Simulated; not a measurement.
# Fe2C2O6, r2SCAN: a self-consistent calculation at fixed positions

Program: an electronic-structure code (development build), plane waves with its own PAW datasets. The cell matches entry 2104746 of the Crystallography Open Database, at 0.998 times its volume per atom.

## Input

Lengths are in Å, energies in eV and positions fractional. Keys for the starting density, mixing and convergence are left out.

```yaml
crystal:
  lattice:
    - [2.34166198, 1.35196006, 5.12416747]
    - [-2.34166198, 1.35196006, 5.12416747]
    - [0.0, -2.70392012, 5.12416747]
  atoms:
    - { symbol: Fe, position: [0.0, 0.0, 0.0], spin: 4.0 }
    - { symbol: Fe, position: [0.5, 0.5, 0.5], spin: -4.0 }
    - { symbol: C, position: [0.25, 0.25, 0.25] }
    - { symbol: C, position: [0.75, 0.75, 0.75] }
    - { symbol: O, position: [0.52427, 0.97573, 0.25] }
    - { symbol: O, position: [0.25, 0.52427, 0.97573] }
    - { symbol: O, position: [0.97573, 0.25, 0.52427] }
    - { symbol: O, position: [0.47573, 0.02427, 0.75] }
    - { symbol: O, position: [0.75, 0.47573, 0.02427] }
    - { symbol: O, position: [0.02427, 0.75, 0.47573] }
kpoints:
  mp_grid: { grid: [5, 5, 5], shift: [0.0, 0.0, 0.0] }
magnetization:
  spin_polarized: true
scf:
  occupations: { method: fermi_dirac, width: 0.0188 }
hamiltonian:
  pseudopotentials: { kind: paw }
  xc: r2scan
basis:
  ecutwfc: 500
```

## Result

- Free energy: -12885.3555 eV per cell, -1288.5355 eV per atom (its zero depends on the PAW datasets)
- Energy extrapolated to zero smearing: -12885.3555 eV per cell
- Valence electrons: 76
- k-points at the start of the run: 63 (the crystal's symmetry wasn't imposed)
- Spin: collinear
- Total spin moment of the cell: about 0.0 μB

Electrons near each atom are the smooth valence density's integral over a sphere (radii in Å: Fe 1.40, C 1.06, O 0.95). The spheres may overlap, only waves up to 11 Å⁻¹ are summed, and the values aren't ionic charges. The spin moments are the program's own, from other spheres that don't overlap.

| Atom | Electrons | Spin moment, μB |
|---|---|---|
| Fe 1 | 15.26 | 3.46 |
| Fe 2 | 15.26 | -3.46 |
| C 3 | 5.96 | 0.00 |
| C 4 | 5.96 | 0.00 |
| O 5 | 6.01 | 0.00 |
| O 6 | 6.01 | 0.00 |
| O 7 | 6.02 | 0.00 |
| O 8 | 6.01 | 0.00 |
| O 9 | 6.01 | 0.00 |
| O 10 | 6.02 | 0.00 |

Long-wave Fourier components of the smooth valence density, as its integral over the cell times exp(-iG·r), in electrons:

| h k l | d, Å | Re | Im |
|---|---|---|---|
| 0 0 1 | 3.922 | -0.03 | 0.00 |
| 1 0 0 | 3.922 | 0.03 | 0.00 |
| 1 1 0 | 3.587 | 13.0 | 0.00 |
| 1 0 1 | 3.587 | 13.2 | 0.00 |
| 0 1 1 | 3.587 | 13.0 | 0.00 |
| 1 1 2 | 2.790 | 31.3 | 0.00 |
| 2 1 1 | 2.790 | 31.3 | 0.00 |
| 1 2 1 | 2.790 | 31.1 | 0.00 |
| 2 2 2 | 2.562 | -6.56 | 0.00 |
| 2 2 1 | 2.450 | 0.04 | 0.00 |
| 1 2 2 | 2.450 | -0.04 | 0.00 |
| 0 1 -1 | 2.342 | 12.9 | 0.00 |
| 1 0 -1 | 2.342 | 12.7 | 0.00 |
| 1 -1 0 | 2.342 | 12.9 | 0.00 |

This state isn't known to be the ground state.
